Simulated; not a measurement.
# Ba2Br2F2, r2SCAN: a self-consistent calculation at fixed positions

Program: an electronic-structure code (development build), plane waves with its own PAW datasets. The cell is strained, with displaced atoms. It was generated, and needn't be a real material.

## Input

Lengths are in Å, energies in eV and positions fractional. Keys for the starting density, mixing and convergence are left out.

```yaml
crystal:
  lattice:
    - [4.237025, -0.062359, 0.024089]
    - [-0.062359, 4.382423, -0.025431]
    - [0.039761, -0.041977, 7.489691]
  atoms:
    - { symbol: Ba, position: [0.24969, 0.257437, 0.190645] }
    - { symbol: Ba, position: [0.743448, 0.757603, 0.817275] }
    - { symbol: Br, position: [0.247956, 0.249436, 0.660316] }
    - { symbol: Br, position: [0.733462, 0.745355, 0.352948] }
    - { symbol: F, position: [0.752161, 0.231351, 0.997268] }
    - { symbol: F, position: [0.258201, 0.726223, 0.005348] }
kpoints:
  mp_grid: { grid: [4, 4, 3], shift: [0.5, 0.5, 0.0] }
magnetization:
  spin_polarized: false
scf:
  occupations: { method: fermi_dirac }
  lower_state_search: "off"
hamiltonian:
  pseudopotentials: { kind: paw }
  xc: r2scan
basis:
  ecutwfc: 500
```

## Result

- Free energy: -19148.5712 eV per cell, -3191.4285 eV per atom (its zero depends on the PAW datasets)
- Energy extrapolated to zero smearing: -19148.5712 eV per cell
- Valence electrons: 48
- k-points at the start of the run: 24
- Spin: not polarised

Electrons near each atom are the smooth valence density's integral over a sphere (radii in Å: Ba 1.40, Br 1.40, F 0.96). The spheres may overlap, only waves up to 11 Å⁻¹ are summed, and the values aren't ionic charges.

| Atom | Electrons |
|---|---|
| Ba 1 | 7.39 |
| Ba 2 | 7.40 |
| Br 3 | 6.19 |
| Br 4 | 6.18 |
| F 5 | 6.77 |
| F 6 | 6.77 |

Long-wave Fourier components of the smooth valence density, as its integral over the cell times exp(-iG·r), in electrons:

| h k l | d, Å | Re | Im |
|---|---|---|---|
| 0 0 1 | 7.489 | 12.8 | 0.04 |
| 0 1 0 | 4.381 | -0.32 | -0.03 |
| 1 0 0 | 4.236 | -0.87 | -0.02 |
| 0 1 -1 | 3.800 | 1.79 | -0.65 |
| 0 1 1 | 3.763 | -2.00 | 0.48 |
| 0 0 2 | 3.744 | 2.55 | 0.38 |
| 1 0 1 | 3.704 | -2.57 | 0.18 |
| 1 0 -1 | 3.670 | 2.37 | -0.23 |
| 1 -1 0 | 3.090 | 2.27 | 2.61 |
| 1 1 0 | 3.002 | -1.64 | 0.85 |
| 1 -1 1 | 2.872 | -11.2 | 1.99 |
| 0 1 -2 | 2.862 | 8.75 | 0.41 |
| 1 -1 -1 | 2.841 | -11.2 | 1.68 |
| 0 1 2 | 2.831 | -8.82 | 0.77 |

This state isn't known to be the ground state.
